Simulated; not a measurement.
# Fe4Cl4O4, r2SCAN +U: a self-consistent calculation at fixed positions

Program: an electronic-structure code (development build), plane waves with its own PAW datasets. The cell matches entry 1010645 of the Crystallography Open Database, at 0.966 times its volume per atom.

## Input

Lengths are in Å, energies in eV and positions fractional. Keys for the starting density, mixing and convergence are left out.

```yaml
crystal:
  lattice:
    - [3.70757263, 7.56344816, 0.0]
    - [0.0, 7.56344816, 3.26266391]
    - [3.70757263, 0.0, 3.26266391]
  atoms:
    - { symbol: Fe, position: [0.2985, 0.7985, 0.7015], spin: -2.78 }
    - { symbol: Fe, position: [0.7985, 0.2985, 0.2015], spin: 2.78 }
    - { symbol: Fe, position: [0.2015, 0.7015, 0.2985], spin: -2.78 }
    - { symbol: Fe, position: [0.7015, 0.2015, 0.7985], spin: 2.78 }
    - { symbol: Cl, position: [0.1525, 0.1525, 0.8475] }
    - { symbol: Cl, position: [0.6525, 0.6525, 0.3475] }
    - { symbol: Cl, position: [0.3475, 0.3475, 0.1525] }
    - { symbol: Cl, position: [0.8475, 0.8475, 0.6525] }
    - { symbol: O, position: [0.4585, 0.4585, 0.5415] }
    - { symbol: O, position: [0.9585, 0.9585, 0.0415] }
    - { symbol: O, position: [0.0415, 0.0415, 0.4585] }
    - { symbol: O, position: [0.5415, 0.5415, 0.9585] }
kpoints:
  mp_grid: { grid: [4, 4, 4], shift: [0.5, 0.5, 0.0] }
magnetization:
  spin_polarized: true
scf:
  occupations: { method: fermi_dirac }
  lower_state_search: "off"
hamiltonian:
  pseudopotentials: { kind: paw }
  xc: r2scan
  hubbard:
    projectors: all-electron-ortho-atomic
    sites: [{ species: Fe, l: d, u_eff: 1.79 }]
basis:
  ecutwfc: 500
```

## Result

- Free energy: -24553.4912 eV per cell, -2046.1243 eV per atom (its zero depends on the PAW datasets)
- Valence electrons: 116
- Spin: collinear
- Total spin moment of the cell: about 0.0 μB

Electrons near each atom are the smooth valence density's integral over a sphere (radii in Å: Fe 1.40, Cl 1.28, O 0.95). The spheres may overlap, only waves up to 11 Å⁻¹ are summed, and the values aren't ionic charges. The spin moments are the program's own, from other spheres that don't overlap.

| Atom | Electrons | Spin moment, μB |
|---|---|---|
| Fe 1 | 16.17 | -3.71 |
| Fe 2 | 16.17 | 3.71 |
| Fe 3 | 16.17 | -3.71 |
| Fe 4 | 16.17 | 3.71 |
| Cl 5 | 6.34 | 0.00 |
| Cl 6 | 6.34 | 0.00 |
| Cl 7 | 6.34 | 0.00 |
| Cl 8 | 6.34 | 0.00 |
| O 9 | 5.84 | 0.00 |
| O 10 | 5.84 | 0.00 |
| O 11 | 5.84 | 0.00 |
| O 12 | 5.84 | 0.00 |

Long-wave Fourier components of the smooth valence density, as its integral over the cell times exp(-iG·r), in electrons:

| h k l | d, Å | Re | Im |
|---|---|---|---|
| 1 1 0 | 7.563 | 60.0 | 0.00 |
| 2 2 0 | 3.782 | 13.1 | 0.00 |
| 0 1 -1 | 3.329 | 0.00 | -32.4 |
| 2 1 1 | 3.329 | 0.00 | -32.4 |
| 1 0 -1 | 2.996 | 0.00 | 21.2 |
| 1 2 1 | 2.996 | 0.00 | 21.2 |
| 1 2 -1 | 2.647 | 0.00 | -17.8 |
| 3 2 1 | 2.647 | 0.00 | -17.8 |
| 3 3 0 | 2.521 | -1.32 | 0.00 |
| 2 1 -1 | 2.470 | 0.00 | 57.0 |
| 2 3 1 | 2.470 | 0.00 | 57.0 |
| 1 1 2 | 2.449 | -14.1 | 0.00 |
| 1 -1 0 | 2.449 | -14.1 | 0.00 |
| 0 0 2 | 2.330 | -21.2 | 0.00 |

This state isn't known to be the ground state.
